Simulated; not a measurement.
# Ni2S2, PBE: a self-consistent calculation at fixed positions

Program: an electronic-structure code (development build), plane waves with its own PAW datasets. The cell is a known structure type with other elements put in, then strained and with its atoms displaced. It was generated, and needn't be a real material.

## Input

Lengths are in Å, energies in eV and positions fractional. Keys for the starting density, mixing and convergence are left out.

```yaml
crystal:
  lattice:
    - [1.734701, 3.027996, -0.00797]
    - [-1.748367, 3.035887, 0.005328]
    - [-0.019464, -0.002233, 5.075322]
  atoms:
    - { symbol: Ni, position: [0.996261, 0.01998, 0.999772], spin: 2.0 }
    - { symbol: Ni, position: [0.01984, 0.989987, 0.498091], spin: 2.0 }
    - { symbol: S, position: [0.319082, 0.324928, 0.228434] }
    - { symbol: S, position: [0.66024, 0.664066, 0.753585] }
kpoints:
  mp_grid: { grid: [6, 6, 4], shift: [0.5, 0.5, 0.5] }
magnetization:
  spin_polarized: true
scf:
  occupations: { method: fermi_dirac }
hamiltonian:
  pseudopotentials: { kind: paw }
  xc: pbe
basis:
  ecutwfc: 420
```

## Result

- Free energy: -13484.6043 eV per cell, -3371.1511 eV per atom (its zero depends on the PAW datasets)
- Energy extrapolated to zero smearing: -13484.5501 eV per cell
- Valence electrons: 48
- k-points at the start of the run: 72
- Spin: collinear, with every site's spin moment under 0.01 μB

Electrons near each atom are the smooth valence density's integral over a sphere (radii in Å: Ni 1.38, S 1.32). The spheres may overlap, only waves up to 11 Å⁻¹ are summed, and the values aren't ionic charges.

| Atom | Electrons |
|---|---|
| Ni 1 | 18.03 |
| Ni 2 | 17.79 |
| S 3 | 5.49 |
| S 4 | 5.48 |

Long-wave Fourier components of the smooth valence density, as its integral over the cell times exp(-iG·r), in electrons:

| h k l | d, Å | Re | Im |
|---|---|---|---|
| 0 0 1 | 5.075 | 0.70 | -0.13 |
| 1 1 0 | 3.032 | 24.4 | -2.54 |
| 0 1 0 | 3.026 | 24.6 | -0.95 |
| 1 0 0 | 3.014 | 24.6 | -1.55 |
| 0 1 1 | 2.606 | -3.59 | -2.85 |
| 1 1 -1 | 2.604 | -3.45 | -0.53 |
| 1 1 1 | 2.602 | 3.00 | -0.16 |
| 1 0 -1 | 2.600 | 3.35 | 2.04 |
| 0 1 -1 | 2.592 | 3.11 | -2.31 |
| 1 0 1 | 2.584 | -3.38 | 1.31 |
| 0 0 2 | 2.538 | 21.3 | -0.09 |
| 0 1 2 | 1.950 | 20.9 | -0.32 |
| 1 0 -2 | 1.948 | 21.2 | -1.36 |
| 1 1 -2 | 1.947 | 20.9 | -1.98 |

This state isn't known to be the ground state.
